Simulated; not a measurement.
# Si2Os2Ho, PBE: a self-consistent calculation at fixed positions

Program: an electronic-structure code (development build), plane waves with its own PAW datasets. The cell is strained, with displaced atoms. It was generated, and needn't be a real material.

## Input

Lengths are in Å, energies in eV and positions fractional. Keys for the starting density, mixing and convergence are left out.

```yaml
crystal:
  lattice:
    - [-0.008128, 4.105864, -0.038709]
    - [4.2376, -0.008128, 0.189065]
    - [1.893182, 2.094229, -4.835411]
  atoms:
    - { symbol: Si, position: [0.392709, 0.396085, 0.226582] }
    - { symbol: Si, position: [0.62231, 0.618198, 0.759553] }
    - { symbol: Os, position: [0.758111, 0.256166, 0.492143] }
    - { symbol: Os, position: [0.250772, 0.748893, 0.513779] }
    - { symbol: Ho, position: [0.995779, 0.991786, 0.004334] }
kpoints:
  mp_grid: { grid: [5, 5, 4], shift: [0.5, 0.5, 0.0] }
magnetization:
  spin_polarized: false
scf:
  occupations: { method: fermi_dirac }
  lower_state_search: "off"
hamiltonian:
  pseudopotentials: { kind: paw }
  xc: pbe
basis:
  ecutwfc: 420
```

## Result

- Free energy: -35360.3942 eV per cell, -7072.0788 eV per atom (its zero depends on the PAW datasets)
- Energy extrapolated to zero smearing: -35360.0186 eV per cell
- Valence electrons: 61
- k-points at the start of the run: 51
- Spin: not polarised

Electrons near each atom are the smooth valence density's integral over a sphere (radii in Å: Si 1.40, Os 1.40, Ho 1.40). The spheres may overlap, only waves up to 11 Å⁻¹ are summed, and the values aren't ionic charges.

| Atom | Electrons |
|---|---|
| Si 1 | 3.96 |
| Si 2 | 4.11 |
| Os 3 | 14.99 |
| Os 4 | 15.00 |
| Ho 5 | 18.96 |

Long-wave Fourier components of the smooth valence density, as its integral over the cell times exp(-iG·r), in electrons:

| h k l | d, Å | Re | Im |
|---|---|---|---|
| 0 0 1 | 4.895 | -7.74 | 0.03 |
| 0 1 0 | 4.012 | 12.4 | 0.98 |
| 1 0 1 | 3.811 | 13.9 | -0.05 |
| 1 0 0 | 3.761 | 13.4 | 0.53 |
| 0 1 1 | 3.759 | 11.9 | 0.42 |
| 1 -1 0 | 2.948 | -2.38 | -0.12 |
| 1 1 1 | 2.940 | -2.35 | 1.70 |
| 0 1 -1 | 2.702 | 14.9 | 0.92 |
| 1 -1 1 | 2.615 | 27.8 | -1.10 |
| 1 0 2 | 2.578 | 11.1 | -0.20 |
| 1 1 0 | 2.577 | 27.4 | 0.25 |
| 1 0 -1 | 2.532 | 11.2 | 0.60 |
| 0 1 2 | 2.478 | 14.0 | -0.09 |
| 1 1 2 | 2.468 | 25.8 | -0.87 |

This state isn't known to be the ground state.
